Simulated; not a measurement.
# Cu2Ti4S8, RPBE: a self-consistent calculation at fixed positions

Program: an electronic-structure code (development build), plane waves with its own PAW datasets. The cell matches entry 4311684 of the Crystallography Open Database, at 1.005 times its volume per atom.

## Input

Lengths are in Å, energies in eV and positions fractional. Keys for the starting density, mixing and convergence are left out.

```yaml
crystal:
  lattice:
    - [0.0, 5.01182858, 5.01182858]
    - [5.01182858, 0.0, 5.01182858]
    - [5.01182858, 5.01182858, 0.0]
  atoms:
    - { symbol: Cu, position: [0.125, 0.125, 0.125] }
    - { symbol: Cu, position: [0.875, 0.875, 0.875] }
    - { symbol: Ti, position: [0.5, 0.5, 0.5] }
    - { symbol: Ti, position: [0.0, 0.5, 0.5] }
    - { symbol: Ti, position: [0.5, 0.5, 0.0] }
    - { symbol: Ti, position: [0.5, 0.0, 0.5] }
    - { symbol: S, position: [0.25525, 0.25525, 0.25525] }
    - { symbol: S, position: [0.26575, 0.74475, 0.74475] }
    - { symbol: S, position: [0.25525, 0.25525, 0.73425] }
    - { symbol: S, position: [0.74475, 0.26575, 0.74475] }
    - { symbol: S, position: [0.73425, 0.25525, 0.25525] }
    - { symbol: S, position: [0.74475, 0.74475, 0.74475] }
    - { symbol: S, position: [0.25525, 0.73425, 0.25525] }
    - { symbol: S, position: [0.74475, 0.74475, 0.26575] }
kpoints:
  mp_grid: { grid: [3, 3, 3], shift: [0.0, 0.0, 0.0] }
magnetization:
  spin_polarized: false
scf:
  occupations: { method: fermi_dirac }
  lower_state_search: "off"
hamiltonian:
  pseudopotentials: { kind: paw }
  xc: rpbe
basis:
  ecutwfc: 420
```

## Result

- Free energy: -30537.1915 eV per cell, -2181.2280 eV per atom (its zero depends on the PAW datasets)
- Energy extrapolated to zero smearing: -30537.0686 eV per cell
- Valence electrons: 134
- k-points at the start of the run: 4
- Spin: not polarised

Electrons near each atom are the smooth valence density's integral over a sphere (radii in Å: Cu 1.40, Ti 1.40, S 1.32). The spheres may overlap, only waves up to 11 Å⁻¹ are summed, and the values aren't ionic charges.

| Atom | Electrons |
|---|---|
| Cu 1 | 18.84 |
| Cu 2 | 18.84 |
| Ti 3 | 10.98 |
| Ti 4 | 10.98 |
| Ti 5 | 10.98 |
| Ti 6 | 10.98 |
| S 7 | 5.50 |
| S 8 | 5.50 |
| S 9 | 5.50 |
| S 10 | 5.50 |
| S 11 | 5.50 |
| S 12 | 5.50 |
| S 13 | 5.50 |
| S 14 | 5.50 |

Long-wave Fourier components of the smooth valence density, as its integral over the cell times exp(-iG·r), in electrons:

| h k l | d, Å | Re | Im |
|---|---|---|---|
| 0 0 1 | 5.787 | 2.50 | 0.00 |
| 0 1 0 | 5.787 | 2.50 | 0.00 |
| 1 0 0 | 5.787 | 2.50 | 0.00 |
| 1 1 1 | 5.787 | -2.50 | 0.00 |
| 0 1 -1 | 3.544 | 31.1 | 0.00 |
| 1 0 -1 | 3.544 | 31.1 | 0.00 |
| 1 1 2 | 3.544 | -31.1 | 0.00 |
| 1 2 1 | 3.544 | -31.1 | 0.00 |
| 1 -1 0 | 3.544 | 31.1 | 0.00 |
| 2 1 1 | 3.544 | -31.1 | 0.00 |
| 0 1 2 | 3.022 | -34.8 | 0.00 |
| 0 2 1 | 3.022 | -34.8 | 0.00 |
| 1 0 2 | 3.022 | -34.8 | 0.00 |
| 1 1 -1 | 3.022 | 34.8 | 0.00 |

This state isn't known to be the ground state.
